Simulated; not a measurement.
# NiS4Cu2Ge, PBE +U with spin-orbit coupling: a self-consistent calculation at fixed positions

Program: an electronic-structure code (development build), plane waves with its own PAW datasets. The cell is a known structure type with other elements put in, then strained and with its atoms displaced. It was generated, and needn't be a real material.

## Input

Lengths are in Å, energies in eV and positions fractional. Keys for the starting density, mixing and convergence are left out.

```yaml
crystal:
  lattice:
    - [-0.000603, 5.434052, 0.048599]
    - [5.483313, -0.000603, -0.08115]
    - [2.821581, 2.668678, -5.267455]
  atoms:
    - { symbol: Ni, position: [0.993888, 0.001262, 0.000935], spin: 2, spin_axis: [-0.00011, 0.99996, 0.00894] }
    - { symbol: S, position: [0.394831, 0.397885, 0.722918] }
    - { symbol: S, position: [0.602425, 0.117247, 0.257467] }
    - { symbol: S, position: [0.874685, 0.871693, 0.735745] }
    - { symbol: S, position: [0.113473, 0.619875, 0.25801] }
    - { symbol: Cu, position: [0.746375, 0.243459, 0.502184], spin: 1, spin_axis: [-0.00011, 0.99996, 0.00894] }
    - { symbol: Cu, position: [0.248193, 0.747234, 0.504851], spin: 1, spin_axis: [-0.00011, 0.99996, 0.00894] }
    - { symbol: Ge, position: [0.506663, 0.500966, 0.987577] }
kpoints:
  mp_grid: { grid: [4, 4, 4], shift: [0.0, 0.5, 0.5] }
magnetization:
  noncollinear: true
  spin_orbit: true
scf:
  occupations: { method: gaussian, width: 0.0134 }
hamiltonian:
  pseudopotentials: { kind: paw_fr }
  xc: pbe
  hubbard:
    projectors: all-electron-ortho-atomic
    sites:
      - { species: Cu, l: d, u_eff: 3.22 }
      - { species: Ni, l: d, u_eff: 2.98 }
basis:
  ecutwfc: 420
```

## Result

- Free energy: -26994.7791 eV per cell, -3374.3474 eV per atom (its zero depends on the PAW datasets)
- Energy extrapolated to zero smearing: -26994.7791 eV per cell
- Valence electrons: 94
- k-points at the start of the run: 64
- Spin: spinor wavefunctions
- Total spin moment of the cell: about (1.0, 1.1, -1.2) μB

Electrons near each atom are the smooth valence density's integral over a sphere (radii in Å: Ni 1.38, S 1.32, Cu 1.40, Ge 1.40). The spheres may overlap, only waves up to 11 Å⁻¹ are summed, and the values aren't ionic charges. The spin moments are the program's own, under a smooth weight round each atom that overlaps its neighbours', so an atom can show some of a neighbour's spin and they needn't add up to the total.

| Atom | Electrons | Spin moment (x, y, z), μB |
|---|---|---|
| Ni 1 | 17.27 | 0.70, 0.78, -0.86 |
| S 2 | 5.43 | 0.04, 0.05, -0.05 |
| S 3 | 5.42 | 0.02, 0.03, -0.03 |
| S 4 | 5.43 | 0.04, 0.04, -0.05 |
| S 5 | 5.35 | 0.05, 0.06, -0.06 |
| Cu 6 | 18.79 | 0.03, 0.04, -0.04 |
| Cu 7 | 18.91 | 0.04, 0.04, -0.04 |
| Ge 8 | 13.03 | 0.01, 0.01, -0.01 |

Eigenvalues of the Hubbard occupation matrices (spin and orbital together):

- Ni 1 3d: 0.23 0.37 0.98 0.98 0.99 0.99 0.99 0.99 0.99 0.99
- Cu 6 3d: 0.96 0.97 0.98 0.98 0.98 0.98 0.99 0.99 0.99 0.99
- Cu 7 3d: 0.95 0.97 0.97 0.98 0.98 0.98 0.98 0.99 0.99 0.99

Long-wave Fourier components of the smooth valence density, as its integral over the cell times exp(-iG·r), in electrons:

| h k l | d, Å | Re | Im |
|---|---|---|---|
| 0 0 1 | 5.249 | -8.00 | 1.51 |
| 0 1 1 | 4.920 | 3.32 | -1.38 |
| 1 0 0 | 4.861 | 3.40 | 1.25 |
| 0 1 0 | 4.800 | 4.13 | 0.55 |
| 1 0 1 | 4.790 | 4.27 | 0.14 |
| 1 1 1 | 3.859 | -6.44 | 0.59 |
| 1 -1 0 | 3.858 | -6.50 | 0.17 |
| 1 -1 -1 | 3.161 | 53.3 | -11.4 |
| 1 1 2 | 3.122 | 54.2 | -9.70 |
| 1 1 0 | 3.097 | 52.8 | 12.2 |
| 1 -1 1 | 3.060 | 51.8 | 10.7 |
| 0 1 2 | 2.990 | 4.89 | -1.71 |
| 1 0 -1 | 2.966 | 4.52 | 1.89 |
| 1 0 2 | 2.918 | 3.48 | -0.50 |

This state isn't known to be the ground state.
